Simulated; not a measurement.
# Hg8O16, r2SCAN: a self-consistent calculation at fixed positions

Program: an electronic-structure code (development build), plane waves with its own PAW datasets. The cell is strained, with displaced atoms. It was generated, and needn't be a real material.

## Input

Lengths are in Å, energies in eV and positions fractional. Keys for the starting density, mixing and convergence are left out.

```yaml
crystal:
  lattice:
    - [6.042099, 0.010273, -0.025414]
    - [-0.009909, 5.928117, 4.873761]
    - [-0.030218, -5.914277, 4.856432]
  atoms:
    - { symbol: Hg, position: [0.000457, 0.992805, 0.993551] }
    - { symbol: Hg, position: [0.01912, 0.500588, 0.519354] }
    - { symbol: Hg, position: [0.479632, 0.231075, 0.240707] }
    - { symbol: Hg, position: [0.499103, 0.739269, 0.758789] }
    - { symbol: Hg, position: [0.508293, 0.760303, 0.24375] }
    - { symbol: Hg, position: [0.55752, 0.265721, 0.766739] }
    - { symbol: Hg, position: [0.9661, 0.497202, 0.979993] }
    - { symbol: Hg, position: [0.999751, 0.004906, 0.493919] }
    - { symbol: O, position: [0.105502, 0.224903, 0.166503] }
    - { symbol: O, position: [0.070095, 0.749393, 0.699829] }
    - { symbol: O, position: [0.424984, 0.405662, 0.496611] }
    - { symbol: O, position: [0.422804, 0.924935, 0.003011] }
    - { symbol: O, position: [0.577446, 0.527025, 0.079954] }
    - { symbol: O, position: [0.564817, 0.011004, 0.589867] }
    - { symbol: O, position: [0.918806, 0.841909, 0.257527] }
    - { symbol: O, position: [0.916383, 0.331667, 0.792347] }
    - { symbol: O, position: [0.920858, 0.266294, 0.328298] }
    - { symbol: O, position: [0.916093, 0.770673, 0.84504] }
    - { symbol: O, position: [0.566171, 0.0645, 0.043581] }
    - { symbol: O, position: [0.567889, 0.551391, 0.50073] }
    - { symbol: O, position: [0.42093, 0.982868, 0.438284] }
    - { symbol: O, position: [0.429417, 0.50621, 0.942741] }
    - { symbol: O, position: [0.068211, 0.671449, 0.242567] }
    - { symbol: O, position: [0.061467, 0.182655, 0.752502] }
kpoints:
  mp_grid: { grid: [3, 3, 3], shift: [0.5, 0.0, 0.0] }
magnetization:
  spin_polarized: false
scf:
  occupations: { method: fermi_dirac }
  lower_state_search: "off"
hamiltonian:
  pseudopotentials: { kind: paw }
  xc: r2scan
basis:
  ecutwfc: 500
```

## Result

- Free energy: -119673.4272 eV per cell, -4986.3928 eV per atom (its zero depends on the PAW datasets)
- Energy extrapolated to zero smearing: -119673.4145 eV per cell
- Valence electrons: 256
- k-points at the start of the run: 14
- Spin: not polarised

Electrons near each atom are the smooth valence density's integral over a sphere (radii in Å: Hg 1.40, O 0.95). The spheres may overlap, only waves up to 11 Å⁻¹ are summed, and the values aren't ionic charges.

| Atom | Electrons |
|---|---|
| Hg 1 | 18.77 |
| Hg 2 | 18.48 |
| Hg 3 | 18.84 |
| Hg 4 | 18.46 |
| Hg 5 | 18.64 |
| Hg 6 | 18.54 |
| Hg 7 | 19.06 |
| Hg 8 | 18.53 |
| O 9 | 5.51 |
| O 10 | 5.67 |
| O 11 | 5.72 |
| O 12 | 5.81 |
| O 13 | 5.86 |
| O 14 | 5.68 |
| O 15 | 5.57 |
| O 16 | 5.98 |
| O 17 | 5.45 |
| O 18 | 5.77 |
| O 19 | 5.93 |
| O 20 | 5.68 |
| O 21 | 5.70 |
| O 22 | 5.79 |
| O 23 | 5.49 |
| O 24 | 5.67 |

Long-wave Fourier components of the smooth valence density, as the integral over the cell of the density times exp(-iG·r), in electrons:

| h k l | d, Å | Re | Im |
|---|---|---|---|
| 0 1 0 | 7.529 | 1.52 | 0.22 |
| 0 0 1 | 7.507 | 7.85 | 2.76 |
| 1 0 0 | 6.042 | -0.23 | 6.23 |
| 0 1 -1 | 5.921 | 0.08 | 12.7 |
| 0 1 1 | 4.865 | 0.01 | -7.78 |
| 1 0 -1 | 4.727 | 5.36 | -0.62 |
| 1 -1 0 | 4.722 | -1.47 | -1.90 |
| 1 1 0 | 4.702 | 2.78 | -4.54 |
| 1 0 1 | 4.687 | -9.32 | 12.4 |
| 1 1 -1 | 4.236 | -1.72 | -15.9 |
| 1 -1 1 | 4.222 | 0.15 | -13.0 |
| 1 -1 -1 | 3.805 | 1.30 | 2.83 |
| 1 1 1 | 3.774 | 1.65 | 5.01 |
| 0 2 0 | 3.764 | 2.42 | 2.12 |

This state isn't known to be the ground state.
